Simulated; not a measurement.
# WSr2O6Co, a composed functional +U: a self-consistent calculation at fixed positions

Program: an electronic-structure code (development build), plane waves with its own PAW datasets. The cell matches entry 1541622 of the Crystallography Open Database, at 0.988 times its volume per atom.

## Input

Lengths are in Å, energies in eV and positions fractional. Keys for the starting density, mixing and convergence are left out.

```yaml
crystal:
  lattice:
    - [0.0, 3.93654293, 3.93654293]
    - [3.93654293, 0.0, 3.93654293]
    - [3.93654293, 3.93654293, 0.0]
  atoms:
    - { symbol: W, position: [0.0, 0.0, 0.0] }
    - { symbol: Sr, position: [0.25, 0.25, 0.25] }
    - { symbol: Sr, position: [0.75, 0.75, 0.75] }
    - { symbol: O, position: [0.75, 0.25, 0.25] }
    - { symbol: O, position: [0.25, 0.75, 0.25] }
    - { symbol: O, position: [0.25, 0.75, 0.75] }
    - { symbol: O, position: [0.75, 0.25, 0.75] }
    - { symbol: O, position: [0.25, 0.25, 0.75] }
    - { symbol: O, position: [0.75, 0.75, 0.25] }
    - { symbol: Co, position: [0.5, 0.5, 0.5] }
kpoints:
  mp_grid: { grid: [4, 4, 4], shift: [0.0, 0.0, 0.0] }
magnetization:
  spin_polarized: false
scf:
  occupations: { method: methfessel_paxton, width: 0.1479 }
  lower_state_search: "off"
hamiltonian:
  pseudopotentials: { kind: paw }
  xc: { exchange: rpw86, correlation: pbe }
  hubbard: { projectors: atomic, sites: [{ species: Co, l: d, u_eff: 1.79 }] }
basis:
  ecutwfc: 420
```

## Result

- Free energy: -26220.3270 eV per cell, -2622.0327 eV per atom (its zero depends on the PAW datasets)
- Energy extrapolated to zero smearing: -26220.3305 eV per cell
- Valence electrons: 87
- k-points at the start of the run: 8
- Spin: not polarised

Electrons near each atom are the smooth valence density's integral over a sphere (radii in Å: W 1.40, Sr 1.40, O 0.95, Co 1.39). The spheres may overlap, only waves up to 11 Å⁻¹ are summed, and the values aren't ionic charges.

| Atom | Electrons |
|---|---|
| W 1 | 13.12 |
| Sr 2 | 8.03 |
| Sr 3 | 8.03 |
| O 4 | 5.74 |
| O 5 | 5.74 |
| O 6 | 5.74 |
| O 7 | 5.74 |
| O 8 | 5.74 |
| O 9 | 5.74 |
| Co 10 | 17.36 |

Eigenvalues of the Hubbard occupation matrices (for one spin):

- Co 10 3d: 0.51 0.51 0.96 0.96 0.96

Long-wave Fourier components of the smooth valence density, as its integral over the cell times exp(-iG·r), in electrons:

| h k l | d, Å | Re | Im |
|---|---|---|---|
| 1 1 1 | 4.545 | -4.60 | 0.00 |
| 0 0 1 | 4.545 | -4.60 | 0.00 |
| 0 1 0 | 4.545 | -4.60 | 0.00 |
| 1 0 0 | 4.545 | -4.60 | 0.00 |
| 0 1 1 | 3.937 | 21.2 | 0.00 |
| 1 0 1 | 3.937 | 21.2 | 0.00 |
| 1 1 0 | 3.937 | 21.2 | 0.00 |
| 1 2 1 | 2.784 | 18.4 | 0.00 |
| 2 1 1 | 2.784 | 18.4 | 0.00 |
| 0 1 -1 | 2.784 | 18.4 | 0.00 |
| 1 0 -1 | 2.784 | 18.4 | 0.00 |
| 1 1 2 | 2.784 | 18.4 | 0.00 |
| 1 -1 0 | 2.784 | 18.4 | 0.00 |
| 1 2 2 | 2.374 | -5.70 | 0.00 |

This state isn't known to be the ground state.
